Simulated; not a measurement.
# Cl4F12, a composed functional: a self-consistent calculation at fixed positions

Program: an electronic-structure code (development build), plane waves with its own PAW datasets. The cell matches entry 1529706 of the Crystallography Open Database, at 0.979 times its volume per atom.

## Input

Lengths are in Å, energies in eV and positions fractional. Keys for the starting density, mixing and convergence are left out.

```yaml
crystal:
  lattice:
    - [8.75668836, 0.0, 0.0]
    - [0.0, 6.04628482, 0.0]
    - [0.0, 0.0, 4.48755458]
  atoms:
    - { symbol: Cl, position: [0.1582, 0.25, 0.379] }
    - { symbol: Cl, position: [0.3418, 0.75, 0.879] }
    - { symbol: Cl, position: [0.6582, 0.25, 0.121] }
    - { symbol: Cl, position: [0.8418, 0.75, 0.621] }
    - { symbol: F, position: [0.0422, 0.25, 0.101] }
    - { symbol: F, position: [0.4578, 0.75, 0.601] }
    - { symbol: F, position: [0.5422, 0.25, 0.399] }
    - { symbol: F, position: [0.9578, 0.75, 0.899] }
    - { symbol: F, position: [0.1517, 0.5315, 0.3634] }
    - { symbol: F, position: [0.3483, 0.4685, 0.8634] }
    - { symbol: F, position: [0.6517, 0.9685, 0.1366] }
    - { symbol: F, position: [0.8483, 0.0315, 0.6366] }
    - { symbol: F, position: [0.8483, 0.4685, 0.6366] }
    - { symbol: F, position: [0.6517, 0.5315, 0.1366] }
    - { symbol: F, position: [0.3483, 0.0315, 0.8634] }
    - { symbol: F, position: [0.1517, 0.9685, 0.3634] }
kpoints:
  mp_grid: { grid: [2, 3, 4], shift: [0.0, 0.5, 0.0] }
magnetization:
  spin_polarized: false
scf:
  occupations: { method: cold, width: 0.0117 }
  lower_state_search: "off"
hamiltonian:
  pseudopotentials: { kind: paw }
  xc: { exchange: r2scan, correlation: pbesol }
basis:
  ecutwfc: 500
```

## Result

- Free energy: -14055.5267 eV per cell, -878.4704 eV per atom (its zero depends on the PAW datasets)
- Energy extrapolated to zero smearing: -14055.5267 eV per cell
- Valence electrons: 112
- k-points at the start of the run: 12
- Spin: not polarised

Electrons near each atom are the smooth valence density's integral over a sphere (radii in Å: Cl 1.28, F 0.96). The spheres may overlap, only waves up to 11 Å⁻¹ are summed, and the values aren't ionic charges.

| Atom | Electrons |
|---|---|
| Cl 1 | 7.15 |
| Cl 2 | 7.15 |
| Cl 3 | 7.15 |
| Cl 4 | 7.15 |
| F 5 | 6.75 |
| F 6 | 6.75 |
| F 7 | 6.75 |
| F 8 | 6.75 |
| F 9 | 6.74 |
| F 10 | 6.74 |
| F 11 | 6.74 |
| F 12 | 6.74 |
| F 13 | 6.74 |
| F 14 | 6.74 |
| F 15 | 6.74 |
| F 16 | 6.74 |

Long-wave Fourier components of the smooth valence density, as its integral over the cell times exp(-iG·r), in electrons:

| h k l | d, Å | Re | Im |
|---|---|---|---|
| 2 0 0 | 4.378 | -2.72 | 0.00 |
| 1 0 1 | 3.994 | -6.71 | 0.00 |
| 1 0 -1 | 3.994 | -6.71 | 0.00 |
| 0 1 1 | 3.603 | -17.5 | 0.00 |
| 0 1 -1 | 3.603 | 17.5 | 0.00 |
| 2 1 0 | 3.546 | -17.0 | 0.00 |
| 2 -1 0 | 3.546 | 17.0 | 0.00 |
| 1 1 1 | 3.332 | -0.72 | 0.00 |
| 1 1 -1 | 3.332 | -0.72 | 0.00 |
| 1 -1 1 | 3.332 | 0.72 | 0.00 |
| 1 -1 -1 | 3.332 | 0.72 | 0.00 |
| 2 0 1 | 3.134 | -46.1 | 0.00 |
| 2 0 -1 | 3.134 | 46.1 | 0.00 |
| 0 2 0 | 3.023 | 5.91 | 0.00 |

This state isn't known to be the ground state.
